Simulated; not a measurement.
# NCo, a composed functional: a self-consistent calculation at fixed positions

Program: an electronic-structure code (development build), plane waves with its own PAW datasets. The cell is a known structure type with other elements put in, at an estimated volume. It was generated, and needn't be a real material.

## Input

Lengths are in Å, energies in eV and positions fractional. Keys for the starting density, mixing and convergence are left out.

```yaml
crystal:
  lattice:
    - [0.0, 2.021444, 2.021444]
    - [2.021444, 0.0, 2.021444]
    - [2.021444, 2.021444, 0.0]
  atoms:
    - { symbol: "N", position: [0.5, 0.5, 0.5] }
    - { symbol: Co, position: [0.0, 0.0, 0.0] }
kpoints:
  mp_grid: { grid: [8, 8, 8], shift: [0.0, 0.0, 0.0] }
magnetization:
  spin_polarized: false
scf:
  occupations: { method: fermi_dirac }
  lower_state_search: "off"
hamiltonian:
  pseudopotentials: { kind: paw }
  xc: { exchange: b88, correlation: lda }
basis:
  ecutwfc: 420
```

## Result

- Free energy: -5553.2525 eV per cell, -2776.6262 eV per atom (its zero depends on the PAW datasets)
- Energy extrapolated to zero smearing: -5553.2155 eV per cell
- Valence electrons: 22
- k-points at the start of the run: 29
- Spin: not polarised

Electrons near each atom are the smooth valence density's integral over a sphere (radii in Å: N 1.02, Co 1.39). The spheres may overlap, only waves up to 11 Å⁻¹ are summed, and the values aren't ionic charges.

| Atom | Electrons |
|---|---|
| N 1 | 4.94 |
| Co 2 | 17.26 |

Long-wave Fourier components of the smooth valence density, as its integral over the cell times exp(-iG·r), in electrons:

| h k l | d, Å | Re | Im |
|---|---|---|---|
| 0 0 1 | 2.334 | 8.20 | 0.00 |
| 0 1 0 | 2.334 | 8.20 | 0.00 |
| 1 0 0 | 2.334 | 8.20 | 0.00 |
| 1 1 1 | 2.334 | 8.20 | 0.00 |
| 0 1 1 | 2.021 | 11.8 | 0.00 |
| 1 0 1 | 2.021 | 11.8 | 0.00 |
| 1 1 0 | 2.021 | 11.8 | 0.00 |
| 0 1 -1 | 1.429 | 7.59 | 0.00 |
| 1 0 -1 | 1.429 | 7.59 | 0.00 |
| 1 1 2 | 1.429 | 7.59 | 0.00 |
| 1 2 1 | 1.429 | 7.59 | 0.00 |
| 1 -1 0 | 1.429 | 7.59 | 0.00 |
| 2 1 1 | 1.429 | 7.59 | 0.00 |
| 0 1 2 | 1.219 | 4.72 | 0.00 |

This state isn't known to be the ground state.
